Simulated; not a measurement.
# La2Ga4, HSE06: a self-consistent calculation at fixed positions

Program: an electronic-structure code (development build), plane waves with its own PAW datasets. The cell is a known structure type with other elements put in, at an estimated volume. It was generated, and needn't be a real material.

## Input

Lengths are in Å, energies in eV and positions fractional. Keys for the starting density, mixing and convergence are left out.

```yaml
crystal:
  lattice:
    - [0.0, 4.262098, 0.0]
    - [4.262098, 0.0, 0.0]
    - [2.131049, 2.131049, -7.37845]
  atoms:
    - { symbol: La, position: [0.0, 0.0, 0.0] }
    - { symbol: La, position: [0.75, 0.25, 0.5] }
    - { symbol: Ga, position: [0.413, 0.413, 0.174] }
    - { symbol: Ga, position: [0.163, 0.663, 0.674] }
    - { symbol: Ga, position: [0.337, 0.837, 0.326] }
    - { symbol: Ga, position: [0.587, 0.587, 0.826] }
kpoints:
  mp_grid: { grid: [3, 3, 1], shift: [0, 0, 0] }
magnetization:
  spin_polarized: false
scf:
  occupations: { method: fermi_dirac }
hamiltonian:
  pseudopotentials: { kind: paw }
  xc: hse06
basis:
  ecutwfc: 420
```

## Result

The hybrid ran on the mesh above. Its free energy and density were then corrected to a 5×5×3 mesh, by adding the change that a PBE run showed between the two meshes.

- Free energy: -27647.4048 eV per cell, -4607.9008 eV per atom (its zero depends on the PAW datasets)
- Valence electrons: 74
- k-points at the start of the run: 4
- Spin: not polarised

Electrons near each atom are the smooth valence density's integral over a sphere (radii in Å: La 1.40, Ga 1.40). The spheres may overlap, only waves up to 11 Å⁻¹ are summed, and the values aren't ionic charges.

| Atom | Electrons |
|---|---|
| La 1 | 8.17 |
| La 2 | 8.17 |
| Ga 3 | 12.32 |
| Ga 4 | 12.32 |
| Ga 5 | 12.32 |
| Ga 6 | 12.32 |

Long-wave Fourier components of the smooth valence density, as its integral over the cell times exp(-iG·r), in electrons:

| h k l | d, Å | Re | Im |
|---|---|---|---|
| 0 1 0 | 4.095 | -11.9 | 11.9 |
| 0 1 1 | 4.095 | -11.9 | -11.9 |
| 1 0 0 | 4.095 | -11.9 | -11.9 |
| 1 0 1 | 4.095 | -11.9 | 11.9 |
| 0 0 2 | 3.689 | -12.7 | 0.00 |
| 0 1 2 | 3.221 | 5.66 | -5.66 |
| 0 1 -1 | 3.221 | 5.66 | 5.66 |
| 1 0 2 | 3.221 | 5.66 | 5.66 |
| 1 0 -1 | 3.221 | 5.66 | -5.66 |
| 1 1 0 | 2.790 | 22.9 | 0.00 |
| 1 1 2 | 2.790 | 22.9 | 0.00 |
| 1 -1 1 | 2.790 | 22.9 | 0.00 |
| 1 -1 -1 | 2.790 | 22.9 | 0.00 |
| 0 1 3 | 2.426 | 17.2 | 17.2 |

This state isn't known to be the ground state.
